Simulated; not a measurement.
# NbCrCl6, PBE: a self-consistent calculation at fixed positions

Program: an electronic-structure code (development build), plane waves with its own PAW datasets. The cell is a known structure type with other elements put in, at an estimated volume. It was generated, and needn't be a real material.

## Input

Lengths are in Å, energies in eV and positions fractional. Keys for the starting density, mixing and convergence are left out.

```yaml
crystal:
  lattice:
    - [0.0, 7.042706, 0.0]
    - [7.042706, 0.0, 0.0]
    - [3.521353, 3.521353, -5.372729]
  atoms:
    - { symbol: Nb, position: [0.0, 0.0, 0.0] }
    - { symbol: Cr, position: [0.5, 0.5, 0.0] }
    - { symbol: Cl, position: [0.244, 0.244, 0.0] }
    - { symbol: Cl, position: [0.244, 0.756, 0.0] }
    - { symbol: Cl, position: [0.756, 0.756, 0.0] }
    - { symbol: Cl, position: [0.756, 0.244, 0.0] }
    - { symbol: Cl, position: [0.216, 0.216, 0.568] }
    - { symbol: Cl, position: [0.784, 0.784, 0.432] }
kpoints:
  mp_grid: { grid: [3, 3, 4], shift: [0.5, 0.5, 0.0] }
magnetization:
  spin_polarized: false
scf:
  occupations: { method: fermi_dirac }
  lower_state_search: "off"
hamiltonian:
  pseudopotentials: { kind: paw }
  xc: pbe
basis:
  ecutwfc: 420
```

## Result

- Free energy: -14412.3275 eV per cell, -1801.5409 eV per atom (its zero depends on the PAW datasets)
- Energy extrapolated to zero smearing: -14412.1153 eV per cell
- Valence electrons: 69
- k-points at the start of the run: 14
- Spin: not polarised

Electrons near each atom are the smooth valence density's integral over a sphere (radii in Å: Nb 1.40, Cr 1.40, Cl 1.28). The spheres may overlap, only waves up to 11 Å⁻¹ are summed, and the values aren't ionic charges.

| Atom | Electrons |
|---|---|
| Nb 1 | 11.31 |
| Cr 2 | 12.69 |
| Cl 3 | 6.23 |
| Cl 4 | 6.23 |
| Cl 5 | 6.23 |
| Cl 6 | 6.23 |
| Cl 7 | 6.24 |
| Cl 8 | 6.24 |

Long-wave Fourier components of the smooth valence density, as its integral over the cell times exp(-iG·r), in electrons:

| h k l | d, Å | Re | Im |
|---|---|---|---|
| 0 1 0 | 5.890 | 1.69 | 0.00 |
| 1 0 0 | 5.890 | 1.69 | 0.00 |
| 0 1 1 | 5.890 | 1.69 | 0.00 |
| 1 0 1 | 5.890 | 1.69 | 0.00 |
| 0 0 1 | 5.373 | 34.1 | 0.00 |
| 1 1 1 | 4.980 | 32.1 | 0.00 |
| 1 -1 0 | 4.980 | 32.1 | 0.00 |
| 1 1 0 | 3.652 | 10.3 | 0.00 |
| 1 -1 1 | 3.652 | 10.3 | 0.00 |
| 1 -1 -1 | 3.652 | 10.3 | 0.00 |
| 1 1 2 | 3.652 | 10.3 | 0.00 |
| 0 2 1 | 3.521 | 9.38 | 0.00 |
| 2 0 1 | 3.521 | 9.38 | 0.00 |
| 0 1 2 | 3.193 | -6.69 | 0.00 |

This state isn't known to be the ground state.
